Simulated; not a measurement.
# ClBi2O4Ni, PBEsol: a self-consistent calculation at fixed positions

Program: an electronic-structure code (development build), plane waves with its own PAW datasets. The cell is a known structure type with other elements put in, at an estimated volume. It was generated, and needn't be a real material.

## Input

Lengths are in Å, energies in eV and positions fractional. Keys for the starting density, mixing and convergence are left out.

```yaml
crystal:
  lattice:
    - [3.670023, 0.0, 0.0]
    - [0.0, 3.670023, 0.0]
    - [0.0, 0.0, 8.705685]
  atoms:
    - { symbol: Cl, position: [0.0, 0.0, 0.5] }
    - { symbol: Bi, position: [0.5, 0.5, 0.7293] }
    - { symbol: Bi, position: [0.5, 0.5, 0.2707] }
    - { symbol: O, position: [0.5, 0.0, 0.851] }
    - { symbol: O, position: [0.0, 0.5, 0.851] }
    - { symbol: O, position: [0.5, 0.0, 0.149] }
    - { symbol: O, position: [0.0, 0.5, 0.149] }
    - { symbol: Ni, position: [0.0, 0.0, 0.0] }
kpoints:
  mp_grid: { grid: [5, 5, 2], shift: [0.0, 0.0, 0.0] }
magnetization:
  spin_polarized: false
scf:
  occupations: { method: fermi_dirac, width: 0.0207 }
  lower_state_search: "off"
hamiltonian:
  pseudopotentials: { kind: paw }
  xc: pbesol
basis:
  ecutwfc: 420
```

## Result

- Free energy: -33589.1211 eV per cell, -4198.6401 eV per atom (its zero depends on the PAW datasets)
- Energy extrapolated to zero smearing: -33589.1139 eV per cell
- Valence electrons: 79
- k-points at the start of the run: 12
- Spin: not polarised

Electrons near each atom are the smooth valence density's integral over a sphere (radii in Å: Cl 1.28, Bi 1.40, O 0.95, Ni 1.38). The spheres may overlap, only waves up to 11 Å⁻¹ are summed, and the values aren't ionic charges.

| Atom | Electrons |
|---|---|
| Cl 1 | 6.18 |
| Bi 2 | 12.98 |
| Bi 3 | 12.98 |
| O 4 | 5.65 |
| O 5 | 5.65 |
| O 6 | 5.65 |
| O 7 | 5.65 |
| Ni 8 | 17.18 |

Long-wave Fourier components of the smooth valence density, as its integral over the cell times exp(-iG·r), in electrons:

| h k l | d, Å | Re | Im |
|---|---|---|---|
| 0 0 1 | 8.706 | 21.0 | 0.00 |
| 0 0 2 | 4.353 | -6.08 | 0.00 |
| 0 1 0 | 3.670 | 0.25 | 0.00 |
| 1 0 0 | 3.670 | 0.25 | 0.00 |
| 0 1 1 | 3.382 | 12.5 | 0.00 |
| 0 1 -1 | 3.382 | 12.5 | 0.00 |
| 1 0 1 | 3.382 | 12.5 | 0.00 |
| 1 0 -1 | 3.382 | 12.5 | 0.00 |
| 0 0 3 | 2.902 | -0.61 | 0.00 |
| 0 1 2 | 2.806 | 30.3 | 0.00 |
| 0 1 -2 | 2.806 | 30.3 | 0.00 |
| 1 0 2 | 2.806 | 30.3 | 0.00 |
| 1 0 -2 | 2.806 | 30.3 | 0.00 |
| 1 1 0 | 2.595 | 12.5 | 0.00 |

This state isn't known to be the ground state.
